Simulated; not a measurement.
# K2S2Rb2, r2SCAN: a self-consistent calculation at fixed positions

Program: an electronic-structure code (development build), plane waves with its own PAW datasets. The cell is a known structure type with other elements put in, at an estimated volume, with no exact symmetry. It was generated, and needn't be a real material.

## Input

Lengths are in Å, energies in eV and positions fractional. Keys for the starting density, mixing and convergence are left out.

```yaml
crystal:
  lattice:
    - [4.83485084, 0.01150937, -0.00189541]
    - [0.01150937, 4.92017476, -0.00163884]
    - [-0.00310831, -0.00268846, 8.22161675]
  atoms:
    - { symbol: K, position: [0.958615, 0.024516, 0.001122] }
    - { symbol: K, position: [0.52268, 0.538789, 0.038799] }
    - { symbol: S, position: [0.00088, 0.443726, 0.195313] }
    - { symbol: S, position: [0.556878, 0.949931, 0.826718] }
    - { symbol: Rb, position: [0.987201, 0.588339, 0.663931] }
    - { symbol: Rb, position: [0.542835, 0.044632, 0.352007] }
kpoints:
  mp_grid: { grid: [4, 4, 3], shift: [0.5, 0.0, 0.5] }
magnetization:
  spin_polarized: false
scf:
  occupations: { method: fermi_dirac }
  lower_state_search: "off"
hamiltonian:
  pseudopotentials: { kind: paw }
  xc: r2scan
basis:
  ecutwfc: 500
```

## Result

- Free energy: -11457.5478 eV per cell, -1909.5913 eV per atom (its zero depends on the PAW datasets)
- Energy extrapolated to zero smearing: -11457.5478 eV per cell
- Valence electrons: 48
- k-points at the start of the run: 24
- Spin: not polarised

Electrons near each atom are the smooth valence density's integral over a sphere (radii in Å: K 1.40, S 1.32, Rb 1.40). The spheres may overlap, only waves up to 11 Å⁻¹ are summed, and the values aren't ionic charges.

| Atom | Electrons |
|---|---|
| K 1 | 8.10 |
| K 2 | 8.02 |
| S 3 | 5.37 |
| S 4 | 5.40 |
| Rb 5 | 7.47 |
| Rb 6 | 7.46 |

Long-wave Fourier components of the smooth valence density, as the integral over the cell of the density times exp(-iG·r), in electrons:

| h k l | d, Å | Re | Im |
|---|---|---|---|
| 0 0 1 | 8.222 | 11.8 | -1.87 |
| 0 1 0 | 4.920 | 0.89 | 2.04 |
| 1 0 0 | 4.835 | 0.36 | 6.54 |
| 0 1 -1 | 4.223 | 6.21 | -0.22 |
| 0 1 1 | 4.221 | -6.08 | 0.27 |
| 1 0 -1 | 4.169 | 0.26 | -1.18 |
| 1 0 1 | 4.166 | -0.31 | 5.26 |
| 0 0 2 | 4.111 | 1.89 | -1.85 |
| 1 1 0 | 3.457 | -4.24 | 2.24 |
| 1 -1 0 | 3.440 | -3.80 | 3.17 |
| 1 1 -1 | 3.188 | 13.6 | -2.54 |
| 1 1 1 | 3.185 | 10.7 | -5.73 |
| 1 -1 -1 | 3.174 | 10.9 | 5.51 |
| 1 -1 1 | 3.174 | 14.3 | 4.96 |

This state isn't known to be the ground state.
